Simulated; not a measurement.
# Li2Te4S8, a composed functional: a self-consistent calculation at fixed positions

Program: an electronic-structure code (development build), plane waves with its own PAW datasets. The cell is a known structure type with other elements put in, at an estimated volume. It was generated, and needn't be a real material.

## Input

Lengths are in Å, energies in eV and positions fractional. Keys for the starting density, mixing and convergence are left out.

```yaml
crystal:
  lattice:
    - [0.0, 4.018211, 0.0]
    - [7.012075, -2.009105, 0.0]
    - [-0.454236, 2.009105, -12.194527]
  atoms:
    - { symbol: Li, position: [0.0, 0.0, 0.0] }
    - { symbol: Li, position: [0.0, 0.5, 0.5] }
    - { symbol: Te, position: [0.226, 0.0841, 0.6321] }
    - { symbol: Te, position: [0.774, 0.9159, 0.3679] }
    - { symbol: Te, position: [0.3499, 0.5619, 0.8621] }
    - { symbol: Te, position: [0.6501, 0.4381, 0.1379] }
    - { symbol: S, position: [0.6859, 0.307, 0.9352] }
    - { symbol: S, position: [0.3141, 0.693, 0.0648] }
    - { symbol: S, position: [0.9991, 0.8281, 0.8299] }
    - { symbol: S, position: [0.0009, 0.1719, 0.1701] }
    - { symbol: S, position: [0.6244, 0.8208, 0.572] }
    - { symbol: S, position: [0.3756, 0.1792, 0.428] }
    - { symbol: S, position: [0.8432, 0.3621, 0.6757] }
    - { symbol: S, position: [0.1568, 0.6379, 0.3243] }
kpoints:
  mp_grid: { grid: [5, 3, 2], shift: [0.0, 0.0, 0.0] }
magnetization:
  spin_polarized: false
scf:
  occupations: { method: fermi_dirac }
  lower_state_search: "off"
hamiltonian:
  pseudopotentials: { kind: paw }
  xc:
    exchange: { pbe: { weight: 1.0, kappa: 0.873, mu: 0.1073 } }
    correlation: pbesol
basis:
  ecutwfc: 420
```

## Result

- Free energy: -35004.3874 eV per cell, -2500.3134 eV per atom (its zero depends on the PAW datasets)
- Energy extrapolated to zero smearing: -35004.2914 eV per cell
- Valence electrons: 118
- k-points at the start of the run: 16
- Spin: not polarised

Electrons near each atom are the smooth valence density's integral over a sphere (radii in Å: Li 1.40, Te 1.40, S 1.32). The spheres may overlap, only waves up to 11 Å⁻¹ are summed, and the values aren't ionic charges.

| Atom | Electrons |
|---|---|
| Li 1 | 2.69 |
| Li 2 | 2.64 |
| Te 3 | 13.80 |
| Te 4 | 13.80 |
| Te 5 | 13.79 |
| Te 6 | 13.79 |
| S 7 | 5.11 |
| S 8 | 5.11 |
| S 9 | 5.12 |
| S 10 | 5.12 |
| S 11 | 5.12 |
| S 12 | 5.12 |
| S 13 | 5.10 |
| S 14 | 5.10 |

Long-wave Fourier components of the smooth valence density, as its integral over the cell times exp(-iG·r), in electrons:

| h k l | d, Å | Re | Im |
|---|---|---|---|
| 0 0 1 | 12.194 | -0.26 | 0.00 |
| 0 1 0 | 7.007 | -2.76 | 0.00 |
| 0 1 -1 | 6.176 | -30.2 | 0.00 |
| 0 0 2 | 6.097 | -0.23 | 0.00 |
| 0 1 1 | 5.980 | -27.7 | 0.00 |
| 0 1 -2 | 4.687 | 24.6 | 0.00 |
| 0 1 2 | 4.517 | -18.0 | 0.00 |
| 0 0 3 | 4.065 | -0.42 | 0.00 |
| 1 0 0 | 3.821 | -2.06 | 0.00 |
| 1 -1 1 | 3.821 | -2.06 | 0.00 |
| 1 0 1 | 3.809 | 12.5 | 0.00 |
| 1 -1 0 | 3.809 | 12.5 | 0.00 |
| 0 1 -3 | 3.574 | 24.5 | 0.00 |
| 0 2 0 | 3.504 | 15.4 | 0.00 |

This state isn't known to be the ground state.
